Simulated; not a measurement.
# Ir2O2, a composed functional: a self-consistent calculation at fixed positions

Program: an electronic-structure code (development build), plane waves with its own PAW datasets. The cell is a known structure type with other elements put in, then strained and with its atoms displaced. It was generated, and needn't be a real material.

## Input

Lengths are in Å, energies in eV and positions fractional. Keys for the starting density, mixing and convergence are left out.

```yaml
crystal:
  lattice:
    - [1.57666, 2.726609, 0.003721]
    - [-1.572324, 2.724106, -0.052555]
    - [0.089932, -0.045056, 5.071236]
  atoms:
    - { symbol: Ir, position: [0.360792, 0.292457, 0.987338] }
    - { symbol: Ir, position: [0.702461, 0.609234, 0.502675] }
    - { symbol: O, position: [0.253521, 0.337633, 0.413267] }
    - { symbol: O, position: [0.701886, 0.608084, 0.892933] }
kpoints:
  mp_grid: { grid: [7, 7, 4], shift: [0.5, 0.0, 0.5] }
magnetization:
  spin_polarized: false
scf:
  occupations: { method: gaussian, width: 0.26 }
  lower_state_search: "off"
hamiltonian:
  pseudopotentials: { kind: paw }
  xc: { exchange: r2scan, correlation: pbe }
basis:
  ecutwfc: 500
```

## Result

- Free energy: -25018.6131 eV per cell, -6254.6533 eV per atom (its zero depends on the PAW datasets)
- Energy extrapolated to zero smearing: -25018.5683 eV per cell
- Valence electrons: 46
- k-points at the start of the run: 98
- Spin: not polarised

Electrons near each atom are the smooth valence density's integral over a sphere (radii in Å: Ir 1.40, O 0.95). The spheres may overlap, only waves up to 11 Å⁻¹ are summed, and the values aren't ionic charges.

| Atom | Electrons |
|---|---|
| Ir 1 | 16.78 |
| Ir 2 | 17.47 |
| O 3 | 6.30 |
| O 4 | 6.09 |

Long-wave Fourier components of the smooth valence density, as its integral over the cell times exp(-iG·r), in electrons:

| h k l | d, Å | Re | Im |
|---|---|---|---|
| 0 0 1 | 5.068 | -0.42 | 1.87 |
| 1 0 0 | 2.728 | -9.77 | 1.61 |
| 1 1 0 | 2.725 | -13.5 | -2.36 |
| 0 1 0 | 2.723 | -14.6 | -4.03 |
| 0 0 2 | 2.534 | 18.9 | 8.17 |
| 0 1 -1 | 2.440 | 5.92 | -6.87 |
| 1 0 1 | 2.424 | -7.33 | -8.72 |
| 1 1 -1 | 2.418 | -2.63 | 8.85 |
| 1 1 1 | 2.382 | 2.86 | 9.22 |
| 1 0 -1 | 2.381 | 0.31 | -6.41 |
| 0 1 1 | 2.360 | 0.79 | -8.56 |
| 0 1 -2 | 1.893 | -7.82 | 1.13 |
| 1 0 2 | 1.877 | -4.13 | -0.91 |
| 1 1 -2 | 1.873 | -6.47 | 2.92 |

This state isn't known to be the ground state.
